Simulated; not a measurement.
# Mg2Cu4O6, PBE +U: a self-consistent calculation at fixed positions

Program: an electronic-structure code (development build), plane waves with its own PAW datasets. The cell is strained, with displaced atoms. It was generated, and needn't be a real material.

## Input

Lengths are in Å, energies in eV and positions fractional. Keys for the starting density, mixing and convergence are left out.

```yaml
crystal:
  lattice:
    - [3.965538, 0.02643, 0.047284]
    - [0.06178, 9.349201, 0.034382]
    - [0.037709, 0.01173, 3.167735]
  atoms:
    - { symbol: Mg, position: [0.255163, 0.24795, 0.373827], spin: 0.0 }
    - { symbol: Mg, position: [0.76758, 0.747267, 0.616934], spin: 0.0 }
    - { symbol: Cu, position: [0.759117, 0.08391, 0.81316], spin: 1.0 }
    - { symbol: Cu, position: [0.743002, 0.419758, 0.819067], spin: 1.0 }
    - { symbol: Cu, position: [0.241661, 0.919486, 0.196924], spin: 1.0 }
    - { symbol: Cu, position: [0.244257, 0.583, 0.195712], spin: 1.0 }
    - { symbol: O, position: [0.749666, 0.256241, 0.425797], spin: 0.0 }
    - { symbol: O, position: [0.249454, 0.76473, 0.565248], spin: 0.0 }
    - { symbol: O, position: [0.248946, 0.100652, 0.834005], spin: 0.0 }
    - { symbol: O, position: [0.201231, 0.413396, 0.851496], spin: 0.0 }
    - { symbol: O, position: [0.734792, 0.912715, 0.151835], spin: 0.0 }
    - { symbol: O, position: [0.770863, 0.594317, 0.127185], spin: 0.0 }
kpoints:
  mp_grid: { grid: [5, 2, 6], shift: [0.5, 0.5, 0.5] }
magnetization:
  spin_polarized: true
scf:
  occupations: { method: fermi_dirac, width: 0.0117 }
hamiltonian:
  pseudopotentials: { kind: paw }
  xc: pbe
  hubbard:
    projectors: all-electron-ortho-atomic
    sites: [{ species: Cu, l: d, u_eff: 2.32 }]
basis:
  ecutwfc: 420
```

## Result

- Free energy: -33749.7901 eV per cell, -2812.4825 eV per atom (its zero depends on the PAW datasets)
- Energy extrapolated to zero smearing: -33749.7892 eV per cell
- Valence electrons: 132
- k-points at the start of the run: 30
- Spin: collinear
- Total spin moment of the cell: about 1.3 μB

Electrons near each atom are the smooth valence density's integral over a sphere (radii in Å: Mg 1.40, Cu 1.40, O 0.95). The spheres may overlap, only waves up to 11 Å⁻¹ are summed, and the values aren't ionic charges. The spin moments are the program's own, from other spheres that don't overlap.

| Atom | Electrons | Spin moment, μB |
|---|---|---|
| Mg 1 | 9.76 | 0.00 |
| Mg 2 | 9.72 | 0.00 |
| Cu 3 | 19.03 | 0.17 |
| Cu 4 | 19.21 | 0.05 |
| Cu 5 | 19.11 | 0.11 |
| Cu 6 | 18.97 | 0.47 |
| O 7 | 5.71 | 0.03 |
| O 8 | 5.74 | 0.10 |
| O 9 | 5.71 | 0.05 |
| O 10 | 5.71 | 0.08 |
| O 11 | 5.69 | 0.03 |
| O 12 | 5.73 | 0.11 |

Long-wave Fourier components of the smooth valence density, as its integral over the cell times exp(-iG·r), in electrons:

| h k l | d, Å | Re | Im |
|---|---|---|---|
| 0 1 0 | 9.348 | 0.07 | -0.26 |
| 0 2 0 | 4.674 | 15.7 | -0.35 |
| 1 0 0 | 3.964 | 4.02 | 0.10 |
| 1 1 0 | 3.667 | 14.0 | 0.01 |
| 1 -1 0 | 3.633 | -15.2 | -2.00 |
| 0 0 1 | 3.167 | 13.8 | -0.76 |
| 0 3 0 | 3.116 | -1.55 | 0.30 |
| 1 2 0 | 3.043 | 1.13 | -0.58 |
| 0 1 1 | 3.006 | 19.1 | -1.41 |
| 1 -2 0 | 3.004 | 0.53 | 1.11 |
| 0 1 -1 | 2.993 | -22.2 | -0.67 |
| 0 2 1 | 2.631 | 31.9 | -0.96 |
| 0 2 -1 | 2.613 | 30.0 | -0.91 |
| 1 0 1 | 2.504 | -41.6 | 3.16 |

This state isn't known to be the ground state.
